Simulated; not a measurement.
# Au2Y2In4, r2SCAN: a self-consistent calculation at fixed positions

Program: an electronic-structure code (development build), plane waves with its own PAW datasets. The cell is a known structure type with other elements put in, then strained and with its atoms displaced. It was generated, and needn't be a real material.

## Input

Lengths are in Å, energies in eV and positions fractional. Keys for the starting density, mixing and convergence are left out.

```yaml
crystal:
  lattice:
    - [4.373968, -0.107192, 0.177046]
    - [2.316404, -5.182771, 0.071127]
    - [-0.299508, -0.024374, -7.373493]
  atoms:
    - { symbol: Au, position: [0.710122, 0.445076, 0.710806] }
    - { symbol: Au, position: [0.164412, 0.618872, 0.298192] }
    - { symbol: "Y", position: [0.047679, 0.895512, 0.714851] }
    - { symbol: "Y", position: [0.905586, 0.196656, 0.250659] }
    - { symbol: In, position: [0.323682, 0.287661, 0.004133] }
    - { symbol: In, position: [0.610932, 0.702266, 0.439836] }
    - { symbol: In, position: [0.609021, 0.809569, 0.055345] }
    - { symbol: In, position: [0.330758, 0.267283, 0.564717] }
kpoints:
  mp_grid: { grid: [5, 4, 3], shift: [0.5, 0.0, 0.0] }
magnetization:
  spin_polarized: false
scf:
  occupations: { method: fermi_dirac, width: 0.0103 }
  lower_state_search: "off"
hamiltonian:
  pseudopotentials: { kind: paw }
  xc: r2scan
basis:
  ecutwfc: 500
```

## Result

- Free energy: -56494.4593 eV per cell, -7061.8074 eV per atom (its zero depends on the PAW datasets)
- Energy extrapolated to zero smearing: -56494.4585 eV per cell
- Valence electrons: 112
- k-points at the start of the run: 31
- Spin: not polarised

Electrons near each atom are the smooth valence density's integral over a sphere (radii in Å: Au 1.40, Y 1.40, In 1.40). The spheres may overlap, only waves up to 11 Å⁻¹ are summed, and the values aren't ionic charges.

| Atom | Electrons |
|---|---|
| Au 1 | 18.24 |
| Au 2 | 18.33 |
| Y 3 | 8.90 |
| Y 4 | 9.02 |
| In 5 | 11.73 |
| In 6 | 12.13 |
| In 7 | 11.68 |
| In 8 | 11.87 |

Long-wave Fourier components of the smooth valence density, as its integral over the cell times exp(-iG·r), in electrons:

| h k l | d, Å | Re | Im |
|---|---|---|---|
| 0 0 1 | 7.355 | -10.5 | -3.96 |
| 0 1 0 | 5.124 | -20.4 | 1.81 |
| 0 1 1 | 4.224 | 23.3 | -3.87 |
| 0 1 -1 | 4.186 | -3.29 | -2.94 |
| 1 1 0 | 4.086 | -3.46 | -1.43 |
| 1 0 0 | 3.941 | -7.01 | -1.22 |
| 1 1 -1 | 3.687 | -19.7 | -3.84 |
| 0 0 2 | 3.678 | -7.28 | -7.93 |
| 1 0 -1 | 3.591 | 8.95 | 5.94 |
| 1 1 1 | 3.467 | 3.19 | 9.11 |
| 1 0 1 | 3.367 | -13.9 | -5.96 |
| 0 1 2 | 3.002 | -1.74 | -6.96 |
| 0 1 -2 | 2.974 | 20.8 | 1.24 |
| 1 1 -2 | 2.837 | -27.6 | -2.59 |

This state isn't known to be the ground state.
